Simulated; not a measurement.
# Ta2Al2B2, PBE: a self-consistent calculation at fixed positions

Program: an electronic-structure code (development build), plane waves with its own PAW datasets. The cell is a known structure type with other elements put in, then strained and with its atoms displaced. It was generated, and needn't be a real material.

## Input

Lengths are in Å, energies in eV and positions fractional. Keys for the starting density, mixing and convergence are left out.

```yaml
crystal:
  lattice:
    - [3.250767, 0.045729, -0.011271]
    - [1.525832, -7.068742, -0.062249]
    - [0.010885, -0.025115, -3.118425]
  atoms:
    - { symbol: Ta, position: [0.112422, 0.821004, 0.749424] }
    - { symbol: Ta, position: [0.909139, 0.181997, 0.243315] }
    - { symbol: Al, position: [0.308557, 0.386359, 0.75036] }
    - { symbol: Al, position: [0.698693, 0.609797, 0.256211] }
    - { symbol: B, position: [0.475587, 0.067312, 0.758705] }
    - { symbol: B, position: [0.523961, 0.930323, 0.25087] }
kpoints:
  mp_grid: { grid: [6, 3, 6], shift: [0.5, 0.0, 0.5] }
magnetization:
  spin_polarized: false
scf:
  occupations: { method: fermi_dirac }
  lower_state_search: "off"
hamiltonian:
  pseudopotentials: { kind: paw }
  xc: pbe
basis:
  ecutwfc: 420
```

## Result

- Free energy: -21253.8659 eV per cell, -3542.3110 eV per atom (its zero depends on the PAW datasets)
- Energy extrapolated to zero smearing: -21253.8252 eV per cell
- Valence electrons: 38
- k-points at the start of the run: 54
- Spin: not polarised

Electrons near each atom are the smooth valence density's integral over a sphere (radii in Å: Ta 1.40, Al 1.40, B 1.15). The spheres may overlap, only waves up to 11 Å⁻¹ are summed, and the values aren't ionic charges.

| Atom | Electrons |
|---|---|
| Ta 1 | 11.63 |
| Ta 2 | 11.61 |
| Al 3 | 2.58 |
| Al 4 | 2.54 |
| B 5 | 3.34 |
| B 6 | 3.35 |

Long-wave Fourier components of the smooth valence density, as its integral over the cell times exp(-iG·r), in electrons:

| h k l | d, Å | Re | Im |
|---|---|---|---|
| 0 1 0 | 7.089 | 10.8 | -0.10 |
| 0 2 0 | 3.544 | -7.57 | 0.24 |
| 1 0 0 | 3.187 | 7.86 | -0.79 |
| 1 1 0 | 3.148 | 8.93 | -0.99 |
| 0 0 1 | 3.118 | 0.33 | 0.01 |
| 0 1 1 | 2.871 | -9.46 | -0.19 |
| 0 1 -1 | 2.837 | 9.67 | -0.43 |
| 1 -1 0 | 2.714 | -3.83 | 0.13 |
| 1 2 0 | 2.643 | -1.89 | 0.03 |
| 0 3 0 | 2.363 | -8.46 | 0.28 |
| 0 2 1 | 2.360 | -5.96 | -0.06 |
| 0 2 -1 | 2.322 | 5.60 | -0.34 |
| 1 0 1 | 2.233 | 5.31 | -0.24 |
| 1 1 1 | 2.227 | -4.27 | 0.22 |

This state isn't known to be the ground state.
